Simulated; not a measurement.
# Mg3Ga3La3, PBE: a self-consistent calculation at fixed positions

Program: an electronic-structure code (development build), plane waves with its own PAW datasets. The cell is a known structure type with other elements put in, at an estimated volume. It was generated, and needn't be a real material.

## Input

Lengths are in Å, energies in eV and positions fractional. Keys for the starting density, mixing and convergence are left out.

```yaml
crystal:
  lattice:
    - [3.694135, 6.398426, 0.0]
    - [-3.694135, 6.398426, 0.0]
    - [0.0, 0.0, 4.482444]
  atoms:
    - { symbol: Mg, position: [0.2444, 0.7556, 0.5] }
    - { symbol: Mg, position: [0.7556, 0.0, 0.5] }
    - { symbol: Mg, position: [0.0, 0.2444, 0.5] }
    - { symbol: Ga, position: [0.0, 0.0, 0.0] }
    - { symbol: Ga, position: [0.3333, 0.3334, 0.5] }
    - { symbol: Ga, position: [0.6667, 0.6666, 0.5] }
    - { symbol: La, position: [0.57582, 0.42418, 0.0] }
    - { symbol: La, position: [0.42418, 0.0, 0.0] }
    - { symbol: La, position: [0.0, 0.57582, 0.0] }
kpoints:
  mp_grid: { grid: [3, 3, 4], shift: [0.0, 0.0, 0.0] }
magnetization:
  spin_polarized: false
scf:
  occupations: { method: fermi_dirac }
  lower_state_search: "off"
hamiltonian:
  pseudopotentials: { kind: paw }
  xc: pbe
basis:
  ecutwfc: 420
```

## Result

- Free energy: -35874.8219 eV per cell, -3986.0913 eV per atom (its zero depends on the PAW datasets)
- Energy extrapolated to zero smearing: -35874.7447 eV per cell
- Valence electrons: 102
- k-points at the start of the run: 12
- Spin: not polarised

Electrons near each atom are the smooth valence density's integral over a sphere (radii in Å: Mg 1.40, Ga 1.40, La 1.40). The spheres may overlap, only waves up to 11 Å⁻¹ are summed, and the values aren't ionic charges.

| Atom | Electrons |
|---|---|
| Mg 1 | 9.00 |
| Mg 2 | 8.99 |
| Mg 3 | 9.00 |
| Ga 4 | 12.07 |
| Ga 5 | 12.14 |
| Ga 6 | 12.14 |
| La 7 | 8.28 |
| La 8 | 8.28 |
| La 9 | 8.28 |

Long-wave Fourier components of the smooth valence density, as its integral over the cell times exp(-iG·r), in electrons:

| h k l | d, Å | Re | Im |
|---|---|---|---|
| 0 1 0 | 6.398 | 2.97 | 0.00 |
| 1 0 0 | 6.398 | 2.98 | 0.00 |
| 1 1 0 | 6.398 | 2.98 | 0.00 |
| 0 0 1 | 4.482 | -15.7 | 0.00 |
| 1 -1 0 | 3.694 | 16.8 | 5.54 |
| 1 2 0 | 3.694 | 16.8 | 5.54 |
| 2 1 0 | 3.694 | 16.8 | -5.54 |
| 0 1 1 | 3.671 | 7.76 | 0.00 |
| 0 1 -1 | 3.671 | 7.76 | 0.00 |
| 1 0 1 | 3.671 | 7.75 | 0.00 |
| 1 0 -1 | 3.671 | 7.75 | 0.00 |
| 1 1 1 | 3.671 | 7.75 | 0.00 |
| 1 1 -1 | 3.671 | 7.75 | 0.00 |
| 0 2 0 | 3.199 | 2.20 | 0.00 |

This state isn't known to be the ground state.
